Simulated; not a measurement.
# TbPd6, r2SCAN: a self-consistent calculation at fixed positions

Program: an electronic-structure code (development build), plane waves with its own PAW datasets. The cell is a crystal's, with a point defect. It was generated, and needn't be a real material.

## Input

Lengths are in Å, energies in eV and positions fractional. Keys for the starting density, mixing and convergence are left out.

```yaml
crystal:
  lattice:
    - [8.111941, 0.240785, 0.033552]
    - [0.120392, 4.054576, -0.01882]
    - [0.016776, -0.01882, 4.013387]
  atoms:
    - { symbol: Tb, position: [0.513958, 0.00237, 0.998299] }
    - { symbol: Pd, position: [0.97752, 0.503218, 0.507911] }
    - { symbol: Pd, position: [0.502056, 0.490182, 0.488388] }
    - { symbol: Pd, position: [0.257728, 0.938441, 0.524244] }
    - { symbol: Pd, position: [0.736759, 0.031018, 0.475898] }
    - { symbol: Pd, position: [0.23217, 0.491653, 0.002165] }
    - { symbol: Pd, position: [0.735507, 0.502046, 0.952182] }
kpoints:
  mp_grid: { grid: [3, 5, 5], shift: [0.0, 0.0, 0.5] }
magnetization:
  spin_polarized: false
scf:
  occupations: { method: fermi_dirac }
  lower_state_search: standard
hamiltonian:
  pseudopotentials: { kind: paw }
  xc: r2scan
basis:
  ecutwfc: 500
```

## Result

- Free energy: -51866.6732 eV per cell, -7409.5247 eV per atom (its zero depends on the PAW datasets)
- Energy extrapolated to zero smearing: -51866.5650 eV per cell
- Valence electrons: 127
- k-points at the start of the run: 38
- Spin: not polarised

Electrons near each atom are the smooth valence density's integral over a sphere (radii in Å: Tb 1.40, Pd 1.40). The spheres may overlap, only waves up to 11 Å⁻¹ are summed, and the values aren't ionic charges.

| Atom | Electrons |
|---|---|
| Tb 1 | 17.09 |
| Pd 2 | 17.10 |
| Pd 3 | 17.49 |
| Pd 4 | 17.25 |
| Pd 5 | 17.40 |
| Pd 6 | 17.18 |
| Pd 7 | 17.40 |

Long-wave Fourier components of the smooth valence density, as its integral over the cell times exp(-iG·r), in electrons:

| h k l | d, Å | Re | Im |
|---|---|---|---|
| 1 0 0 | 8.101 | -19.4 | 4.12 |
| 2 0 0 | 4.051 | -14.0 | -5.53 |
| 0 1 0 | 4.049 | -15.3 | 1.23 |
| 0 0 1 | 4.013 | -14.2 | 3.79 |
| 1 1 0 | 3.711 | -8.35 | 0.94 |
| 1 0 1 | 3.609 | -11.0 | -0.26 |
| 1 0 -1 | 3.584 | -10.7 | -2.57 |
| 1 -1 0 | 3.539 | -21.3 | -1.37 |
| 2 1 0 | 2.953 | -11.5 | -3.47 |
| 0 1 -1 | 2.864 | -8.43 | 0.69 |
| 2 0 1 | 2.863 | -10.5 | -11.8 |
| 2 0 -1 | 2.838 | -10.3 | -5.12 |
| 0 1 1 | 2.837 | -10.5 | -5.03 |
| 2 -1 0 | 2.782 | -8.95 | 1.17 |

This state isn't known to be the ground state.
